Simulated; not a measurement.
# Se4Mo2, PBE: a self-consistent calculation at fixed positions

Program: an electronic-structure code (development build), plane waves with its own PAW datasets. The cell is a crystal's, with a point defect. It was generated, and needn't be a real material.

## Input

Lengths are in Å, energies in eV and positions fractional. Keys for the starting density, mixing and convergence are left out.

```yaml
crystal:
  lattice:
    - [0.046355, 3.428309, 0.066191]
    - [3.699691, -1.557623, 5.421834]
    - [3.025803, -0.06394, -5.564602]
  atoms:
    - { symbol: Se, position: [0.353521, 0.726156, 0.025333] }
    - { symbol: Se, position: [0.640381, 0.2849, 0.973395] }
    - { symbol: Se, position: [0.110241, 0.207393, 0.436937] }
    - { symbol: Se, position: [0.887658, 0.794302, 0.559455] }
    - { symbol: Mo, position: [0.257249, 0.517809, 0.305551] }
    - { symbol: Mo, position: [0.739294, 0.482096, 0.687301] }
kpoints:
  mp_grid: { grid: [5, 3, 3], shift: [0.5, 0.0, 0.5] }
magnetization:
  spin_polarized: false
scf:
  occupations: { method: fermi_dirac }
  lower_state_search: "off"
hamiltonian:
  pseudopotentials: { kind: paw }
  xc: pbe
basis:
  ecutwfc: 420
```

## Result

- Free energy: -31791.2530 eV per cell, -5298.5422 eV per atom (its zero depends on the PAW datasets)
- Energy extrapolated to zero smearing: -31791.2163 eV per cell
- Valence electrons: 92
- k-points at the start of the run: 23
- Spin: not polarised

Electrons near each atom are the smooth valence density's integral over a sphere (radii in Å: Se 1.40, Mo 1.40). The spheres may overlap, only waves up to 11 Å⁻¹ are summed, and the values aren't ionic charges.

| Atom | Electrons |
|---|---|
| Se 1 | 14.97 |
| Se 2 | 15.02 |
| Se 3 | 15.18 |
| Se 4 | 15.17 |
| Mo 5 | 12.73 |
| Mo 6 | 12.72 |

Long-wave Fourier components of the smooth valence density, as its integral over the cell times exp(-iG·r), in electrons:

| h k l | d, Å | Re | Im |
|---|---|---|---|
| 0 1 0 | 5.872 | -20.8 | 0.14 |
| 0 0 1 | 5.636 | -6.67 | -0.37 |
| 0 1 -1 | 5.512 | -0.51 | 0.18 |
| 0 1 1 | 3.370 | -6.67 | 0.11 |
| 1 0 0 | 3.327 | 2.36 | -0.17 |
| 0 2 -1 | 3.291 | 0.51 | 1.00 |
| 1 -1 0 | 3.252 | 2.93 | -0.59 |
| 0 1 -2 | 3.165 | -8.62 | 0.18 |
| 1 0 -1 | 3.040 | -6.01 | -0.29 |
| 1 -1 1 | 2.986 | -8.80 | -0.46 |
| 0 2 0 | 2.936 | -23.6 | 1.59 |
| 0 0 2 | 2.818 | 24.3 | 0.02 |
| 0 2 -2 | 2.756 | -47.6 | 2.42 |
| 1 1 -1 | 2.728 | 20.6 | -0.37 |

This state isn't known to be the ground state.
